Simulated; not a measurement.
# Pb2Pd2O4, PBE: a self-consistent calculation at fixed positions

Program: an electronic-structure code (development build), plane waves with its own PAW datasets. The cell matches entry 2002191 of the Crystallography Open Database, at 0.983 times its volume per atom.

## Input

Lengths are in Å, energies in eV and positions fractional. Keys for the starting density, mixing and convergence are left out.

```yaml
crystal:
  lattice:
    - [0.0, 0.0, 4.633376]
    - [4.702976, -2.715894, 2.316688]
    - [4.702976, 2.715894, -2.316688]
  atoms:
    - { symbol: Pb, position: [0.0247, 0.75, 0.25] }
    - { symbol: Pb, position: [0.9753, 0.25, 0.75] }
    - { symbol: Pd, position: [0.5, 0.0, 0.5] }
    - { symbol: Pd, position: [0.5, 0.5, 0.0] }
    - { symbol: O, position: [0.0, 0.354, 0.354] }
    - { symbol: O, position: [0.5, 0.146, 0.146] }
    - { symbol: O, position: [0.0, 0.646, 0.646] }
    - { symbol: O, position: [0.5, 0.854, 0.854] }
kpoints:
  mp_grid: { grid: [5, 4, 4], shift: [0.0, 0.0, 0.0] }
magnetization:
  spin_polarized: false
scf:
  occupations: { method: fermi_dirac }
  lower_state_search: "off"
hamiltonian:
  pseudopotentials: { kind: paw }
  xc: pbe
basis:
  ecutwfc: 420
```

## Result

- Free energy: -40024.5531 eV per cell, -5003.0691 eV per atom (its zero depends on the PAW datasets)
- Energy extrapolated to zero smearing: -40024.5449 eV per cell
- Valence electrons: 88
- k-points at the start of the run: 27
- Spin: not polarised

Electrons near each atom are the smooth valence density's integral over a sphere (radii in Å: Pb 1.40, Pd 1.40, O 0.95). The spheres may overlap, only waves up to 11 Å⁻¹ are summed, and the values aren't ionic charges.

| Atom | Electrons |
|---|---|
| Pb 1 | 12.02 |
| Pb 2 | 12.02 |
| Pd 3 | 17.55 |
| Pd 4 | 17.55 |
| O 5 | 5.66 |
| O 6 | 5.66 |
| O 7 | 5.66 |
| O 8 | 5.66 |

Long-wave Fourier components of the smooth valence density, as the integral over the cell of the density times exp(-iG·r), in electrons:

| h k l | d, Å | Re | Im |
|---|---|---|---|
| 0 1 1 | 4.703 | -14.3 | 0.00 |
| 1 0 -1 | 4.156 | -9.37 | 0.00 |
| 1 1 0 | 4.156 | -9.37 | 0.00 |
| 1 0 0 | 3.525 | -8.77 | 0.00 |
| 1 1 -1 | 3.525 | 8.77 | 0.00 |
| 1 0 -2 | 2.821 | -35.8 | 0.00 |
| 1 1 1 | 2.821 | 35.8 | 0.00 |
| 1 2 0 | 2.821 | -35.8 | 0.00 |
| 1 -1 -1 | 2.821 | 35.8 | 0.00 |
| 0 1 -1 | 2.716 | -18.3 | 0.00 |
| 1 2 1 | 2.597 | 16.6 | 0.00 |
| 1 -1 -2 | 2.597 | 16.6 | 0.00 |
| 0 0 2 | 2.352 | 3.54 | 0.00 |
| 0 2 0 | 2.352 | 3.54 | 0.00 |

This state isn't known to be the ground state.
